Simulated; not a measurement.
# Ca2Pd2, PBE: a self-consistent calculation at fixed positions

Program: an electronic-structure code (development build), plane waves with its own PAW datasets. The cell is a known structure type with other elements put in, at an estimated volume. It was generated, and needn't be a real material.

## Input

Lengths are in Å, energies in eV and positions fractional. Keys for the starting density, mixing and convergence are left out.

```yaml
crystal:
  lattice:
    - [5.478739, 6.336082, 0.0]
    - [5.478739, -6.336082, 0.0]
    - [1.44989, 0.0, -5.979418]
  atoms:
    - { symbol: Ca, position: [0.375, 0.625, 0.75] }
    - { symbol: Ca, position: [0.625, 0.375, 0.25] }
    - { symbol: Pd, position: [0.0, 0.0, 0.0] }
    - { symbol: Pd, position: [0.0, 0.0, 0.5] }
kpoints:
  mp_grid: { grid: [3, 3, 3], shift: [0.0, 0.0, 0.0] }
magnetization:
  spin_polarized: false
scf:
  occupations: { method: fermi_dirac }
  lower_state_search: "off"
hamiltonian:
  pseudopotentials: { kind: paw }
  xc: pbe
basis:
  ecutwfc: 420
```

## Result

- Free energy: -17571.7414 eV per cell, -4392.9354 eV per atom (its zero depends on the PAW datasets)
- Energy extrapolated to zero smearing: -17571.5839 eV per cell
- Valence electrons: 56
- k-points at the start of the run: 10
- Spin: not polarised

Electrons near each atom are the smooth valence density's integral over a sphere (radii in Å: Ca 1.40, Pd 1.40). The spheres may overlap, only waves up to 11 Å⁻¹ are summed, and the values aren't ionic charges.

| Atom | Electrons |
|---|---|
| Ca 1 | 8.18 |
| Ca 2 | 8.18 |
| Pd 3 | 16.89 |
| Pd 4 | 16.89 |

Long-wave Fourier components of the smooth valence density, as its integral over the cell times exp(-iG·r), in electrons:

| h k l | d, Å | Re | Im |
|---|---|---|---|
| 0 1 0 | 8.153 | 21.6 | 0.00 |
| 1 0 0 | 8.153 | 21.6 | 0.00 |
| 1 -1 0 | 6.336 | 32.9 | 0.00 |
| 1 1 0 | 5.324 | 46.6 | 0.00 |
| 0 1 1 | 5.299 | -10.6 | 0.00 |
| 1 0 1 | 5.299 | 10.6 | 0.00 |
| 0 1 -1 | 4.454 | 9.92 | 0.00 |
| 1 0 -1 | 4.454 | -9.92 | 0.00 |
| 1 -1 1 | 4.349 | -13.8 | 0.00 |
| 1 -1 -1 | 4.349 | 13.8 | 0.00 |
| 0 2 0 | 4.076 | 28.3 | 0.00 |
| 2 0 0 | 4.076 | 28.3 | 0.00 |
| 1 -2 0 | 3.926 | 36.6 | 0.00 |
| 2 -1 0 | 3.926 | 36.6 | 0.00 |

This state isn't known to be the ground state.
